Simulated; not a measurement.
# C2B4Li4, PBE0: a self-consistent calculation at fixed positions

Program: an electronic-structure code (development build), plane waves with its own PAW datasets. The cell is strained, with displaced atoms. It was generated, and needn't be a real material.

## Input

Lengths are in Å, energies in eV and positions fractional. Keys for the starting density, mixing and convergence are left out.

```yaml
crystal:
  lattice:
    - [4.175508, 0.144457, -0.072246]
    - [0.144457, 4.250075, -0.010474]
    - [-0.124028, -0.017982, 7.215925]
  atoms:
    - { symbol: C, position: [0.002316, 0.50071, 0.209559] }
    - { symbol: C, position: [0.476708, 0.003748, 0.773535] }
    - { symbol: B, position: [0.246322, 0.499273, 0.056356] }
    - { symbol: B, position: [0.493688, 0.757794, 0.95607] }
    - { symbol: B, position: [0.762941, 0.480825, 0.043542] }
    - { symbol: B, position: [0.488847, 0.239577, 0.952926] }
    - { symbol: Li, position: [0.001946, 0.996197, 0.504082] }
    - { symbol: Li, position: [0.502759, 0.484558, 0.516869] }
    - { symbol: Li, position: [0.518034, 0.016899, 0.20449] }
    - { symbol: Li, position: [0.014157, 0.489031, 0.779085] }
kpoints:
  mp_grid: { grid: [3, 3, 2], shift: [0, 0, 0] }
magnetization:
  spin_polarized: false
scf:
  occupations: { method: fermi_dirac }
hamiltonian:
  pseudopotentials: { kind: paw }
  xc: pbe0
basis:
  ecutwfc: 420
```

## Result

The hybrid ran on the mesh above. Its free energy and density were then corrected to a 4×4×3 mesh, by adding the change that a PBE run showed between the two meshes.

- Free energy: -1939.3821 eV per cell, -193.9382 eV per atom (its zero depends on the PAW datasets)
- Valence electrons: 32
- k-points at the start of the run: 10
- Spin: not polarised

Electrons near each atom are the smooth valence density's integral over a sphere (radii in Å: C 1.06, B 1.15, Li 1.40). The spheres may overlap, only waves up to 11 Å⁻¹ are summed, and the values aren't ionic charges.

| Atom | Electrons |
|---|---|
| C 1 | 3.85 |
| C 2 | 3.64 |
| B 3 | 3.53 |
| B 4 | 3.23 |
| B 5 | 3.50 |
| B 6 | 3.40 |
| Li 7 | 2.42 |
| Li 8 | 2.35 |
| Li 9 | 2.91 |
| Li 10 | 2.78 |

Long-wave Fourier components of the smooth valence density, as its integral over the cell times exp(-iG·r), in electrons:

| h k l | d, Å | Re | Im |
|---|---|---|---|
| 0 0 1 | 7.213 | 7.67 | 0.36 |
| 0 1 0 | 4.242 | -3.81 | -0.87 |
| 1 0 0 | 4.166 | -3.68 | -0.69 |
| 1 0 -1 | 3.662 | -3.91 | 2.66 |
| 0 1 -1 | 3.662 | -3.35 | -2.85 |
| 0 1 1 | 3.652 | -3.33 | 2.52 |
| 0 0 2 | 3.606 | 0.96 | -1.69 |
| 1 0 1 | 3.555 | -2.43 | -2.91 |
| 1 1 0 | 3.080 | -5.04 | 0.38 |
| 1 -1 0 | 2.876 | -4.75 | -0.33 |
| 1 1 -1 | 2.861 | -5.94 | -0.18 |
| 1 1 1 | 2.804 | -4.49 | 0.04 |
| 1 0 -2 | 2.774 | -2.07 | 1.07 |
| 0 1 -2 | 2.752 | -1.61 | -1.33 |

This state isn't known to be the ground state.
